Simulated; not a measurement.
# Cl6Ir2, a composed functional: a self-consistent calculation at fixed positions

Program: an electronic-structure code (development build), plane waves with its own PAW datasets. The cell is a known structure type with other elements put in, at an estimated volume. It was generated, and needn't be a real material.

## Input

Lengths are in Å, energies in eV and positions fractional. Keys for the starting density, mixing and convergence are left out.

```yaml
crystal:
  lattice:
    - [3.016483, 5.221811, 0.0]
    - [3.016483, -5.221811, 0.0]
    - [2.010722, 0.0, -5.773994]
  atoms:
    - { symbol: Cl, position: [0.226, 0.226, 0.781] }
    - { symbol: Cl, position: [0.774, 0.774, 0.219] }
    - { symbol: Cl, position: [0.425, 0.075, 0.219] }
    - { symbol: Cl, position: [0.925, 0.575, 0.781] }
    - { symbol: Cl, position: [0.575, 0.925, 0.781] }
    - { symbol: Cl, position: [0.075, 0.425, 0.219] }
    - { symbol: Ir, position: [0.167, 0.833, 0.0] }
    - { symbol: Ir, position: [0.833, 0.167, 0.0] }
kpoints:
  mp_grid: { grid: [4, 4, 3], shift: [0.5, 0.5, 0.0] }
magnetization:
  spin_polarized: false
scf:
  occupations: { method: gaussian, width: 0.2205 }
  lower_state_search: "off"
hamiltonian:
  pseudopotentials: { kind: paw }
  xc: { exchange: slater, correlation: none }
basis:
  ecutwfc: 420
```

## Result

- Free energy: -28939.6175 eV per cell, -3617.4522 eV per atom (its zero depends on the PAW datasets)
- Energy extrapolated to zero smearing: -28939.6175 eV per cell
- Valence electrons: 76
- k-points at the start of the run: 16
- Spin: not polarised

Electrons near each atom are the smooth valence density's integral over a sphere (radii in Å: Cl 1.28, Ir 1.40). The spheres may overlap, only waves up to 11 Å⁻¹ are summed, and the values aren't ionic charges.

| Atom | Electrons |
|---|---|
| Cl 1 | 6.25 |
| Cl 2 | 6.25 |
| Cl 3 | 6.26 |
| Cl 4 | 6.26 |
| Cl 5 | 6.26 |
| Cl 6 | 6.26 |
| Ir 7 | 16.20 |
| Ir 8 | 16.20 |

Long-wave Fourier components of the smooth valence density, as its integral over the cell times exp(-iG·r), in electrons:

| h k l | d, Å | Re | Im |
|---|---|---|---|
| 0 0 1 | 5.774 | 35.5 | 0.00 |
| 1 -1 0 | 5.222 | -15.9 | 0.00 |
| 0 1 0 | 5.002 | 15.2 | 0.00 |
| 1 0 0 | 5.002 | 15.2 | 0.00 |
| 0 1 1 | 4.473 | 14.0 | 0.00 |
| 1 0 1 | 4.473 | 14.0 | 0.00 |
| 1 -1 1 | 3.873 | -12.3 | 0.00 |
| 1 -1 -1 | 3.873 | -12.3 | 0.00 |
| 0 1 -1 | 3.334 | 10.3 | 0.00 |
| 1 0 -1 | 3.334 | 10.3 | 0.00 |
| 1 1 1 | 2.972 | 17.7 | 0.00 |
| 1 -2 0 | 2.971 | -18.6 | 0.00 |
| 2 -1 0 | 2.971 | -18.6 | 0.00 |
| 0 1 2 | 2.887 | 8.69 | 0.00 |

This state isn't known to be the ground state.
